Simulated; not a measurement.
# O6TaYSr2, a composed functional: a self-consistent calculation at fixed positions

Program: an electronic-structure code (development build), plane waves with its own PAW datasets. The cell is a known structure type with other elements put in, at an estimated volume. It was generated, and needn't be a real material.

## Input

Lengths are in Å, energies in eV and positions fractional. Keys for the starting density, mixing and convergence are left out.

```yaml
crystal:
  lattice:
    - [0.0, 5.751133, 0.0]
    - [5.751133, 0.0, 0.0]
    - [2.875567, 2.875567, -4.078691]
  atoms:
    - { symbol: O, position: [0.278, 0.242, 0.0] }
    - { symbol: O, position: [0.242, 0.722, 0.0] }
    - { symbol: O, position: [0.722, 0.758, 0.0] }
    - { symbol: O, position: [0.758, 0.278, 0.0] }
    - { symbol: Ta, position: [0.5, 0.5, 0.0] }
    - { symbol: O, position: [0.269, 0.269, 0.462] }
    - { symbol: O, position: [0.731, 0.731, 0.538] }
    - { symbol: "Y", position: [0.0, 0.0, 0.0] }
    - { symbol: Sr, position: [0.75, 0.25, 0.5] }
    - { symbol: Sr, position: [0.25, 0.75, 0.5] }
kpoints:
  mp_grid: { grid: [4, 4, 5], shift: [0.5, 0.5, 0.5] }
magnetization:
  spin_polarized: false
scf:
  occupations: { method: cold, width: 0.2134 }
  lower_state_search: "off"
hamiltonian:
  pseudopotentials: { kind: paw }
  xc: { exchange: r2scan, correlation: pbesol }
basis:
  ecutwfc: 500
```

## Result

- Free energy: -24385.2003 eV per cell, -2438.5200 eV per atom (its zero depends on the PAW datasets)
- Energy extrapolated to zero smearing: -24385.2003 eV per cell
- Valence electrons: 80
- k-points at the start of the run: 40
- Spin: not polarised

Electrons near each atom are the smooth valence density's integral over a sphere (radii in Å: O 0.95, Ta 1.40, Y 1.40, Sr 1.40). The spheres may overlap, only waves up to 11 Å⁻¹ are summed, and the values aren't ionic charges.

| Atom | Electrons |
|---|---|
| O 1 | 5.85 |
| O 2 | 5.85 |
| O 3 | 5.85 |
| O 4 | 5.85 |
| Ta 5 | 12.42 |
| O 6 | 5.87 |
| O 7 | 5.87 |
| Y 8 | 9.47 |
| Sr 9 | 7.97 |
| Sr 10 | 7.97 |

Long-wave Fourier components of the smooth valence density, as its integral over the cell times exp(-iG·r), in electrons:

| h k l | d, Å | Re | Im |
|---|---|---|---|
| 0 1 0 | 4.700 | -4.22 | 0.00 |
| 1 0 0 | 4.700 | -4.22 | 0.00 |
| 0 1 1 | 4.700 | -4.22 | 0.00 |
| 1 0 1 | 4.700 | -4.22 | 0.00 |
| 0 0 1 | 4.079 | 14.1 | 0.00 |
| 1 1 1 | 4.067 | 13.5 | 0.00 |
| 1 -1 0 | 4.067 | 13.5 | 0.00 |
| 1 1 0 | 2.880 | 11.1 | 0.00 |
| 1 1 2 | 2.880 | 11.1 | 0.00 |
| 1 -1 1 | 2.880 | 11.1 | 0.00 |
| 1 -1 -1 | 2.880 | 11.1 | 0.00 |
| 0 2 1 | 2.876 | 11.6 | 0.00 |
| 2 0 1 | 2.876 | 11.6 | 0.00 |
| 0 1 -1 | 2.458 | 0.96 | 0.00 |

This state isn't known to be the ground state.
